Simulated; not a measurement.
# Te4Re4I4, revPBE: a self-consistent calculation at fixed positions

Program: an electronic-structure code (development build), plane waves with its own PAW datasets. The cell is a known structure type with other elements put in, at an estimated volume. It was generated, and needn't be a real material.

## Input

Lengths are in Å, energies in eV and positions fractional. Keys for the starting density, mixing and convergence are left out.

```yaml
crystal:
  lattice:
    - [7.19696163, 0.0, 0.0]
    - [0.0, 7.50322418, 0.0]
    - [-1.99950185, 0.0, 6.85418823]
  atoms:
    - { symbol: Te, position: [0.672, 0.1301, 0.991] }
    - { symbol: Te, position: [0.328, 0.6301, 0.509] }
    - { symbol: Te, position: [0.328, 0.8699, 0.009] }
    - { symbol: Te, position: [0.672, 0.3699, 0.491] }
    - { symbol: Re, position: [0.4654, 0.1395, 0.237] }
    - { symbol: Re, position: [0.5346, 0.6395, 0.263] }
    - { symbol: Re, position: [0.5346, 0.8605, 0.763] }
    - { symbol: Re, position: [0.4654, 0.3605, 0.737] }
    - { symbol: I, position: [0.1758, 0.0857, 0.3892] }
    - { symbol: I, position: [0.8242, 0.5857, 0.1108] }
    - { symbol: I, position: [0.8242, 0.9143, 0.6108] }
    - { symbol: I, position: [0.1758, 0.4143, 0.8892] }
kpoints:
  mp_grid: { grid: [3, 3, 3], shift: [0.5, 0.0, 0.5] }
magnetization:
  spin_polarized: false
scf:
  occupations: { method: gaussian, width: 0.0512 }
  lower_state_search: "off"
hamiltonian:
  pseudopotentials: { kind: paw }
  xc: revpbe
basis:
  ecutwfc: 420
```

## Result

- Free energy: -101520.0633 eV per cell, -8460.0053 eV per atom (its zero depends on the PAW datasets)
- Energy extrapolated to zero smearing: -101520.0488 eV per cell
- Valence electrons: 192
- k-points at the start of the run: 10
- Spin: not polarised

Electrons near each atom are the smooth valence density's integral over a sphere (radii in Å: Te 1.40, Re 1.40, I 1.40). The spheres may overlap, only waves up to 11 Å⁻¹ are summed, and the values aren't ionic charges.

| Atom | Electrons |
|---|---|
| Te 1 | 14.28 |
| Te 2 | 14.28 |
| Te 3 | 14.28 |
| Te 4 | 14.28 |
| Re 5 | 13.54 |
| Re 6 | 13.54 |
| Re 7 | 13.54 |
| Re 8 | 13.54 |
| I 9 | 15.07 |
| I 10 | 15.07 |
| I 11 | 15.07 |
| I 12 | 15.07 |

Long-wave Fourier components of the smooth valence density, as its integral over the cell times exp(-iG·r), in electrons:

| h k l | d, Å | Re | Im |
|---|---|---|---|
| 1 0 0 | 6.909 | -51.1 | 0.00 |
| 0 1 1 | 5.061 | 1.41 | 0.00 |
| 0 1 -1 | 5.061 | 1.41 | 0.00 |
| 0 2 0 | 3.752 | 12.5 | 0.00 |
| 1 1 1 | 3.731 | -60.6 | 0.00 |
| 1 -1 1 | 3.731 | -60.6 | 0.00 |
| 1 0 -2 | 3.483 | -14.0 | 0.00 |
| 2 0 0 | 3.454 | -16.0 | 0.00 |
| 0 0 2 | 3.427 | 12.5 | 0.00 |
| 1 2 0 | 3.297 | 16.7 | 0.00 |
| 1 -2 0 | 3.297 | 16.7 | 0.00 |
| 0 2 1 | 3.291 | -57.5 | 0.00 |
| 0 2 -1 | 3.291 | 57.5 | 0.00 |
| 2 1 -1 | 3.175 | 11.6 | 0.00 |

This state isn't known to be the ground state.
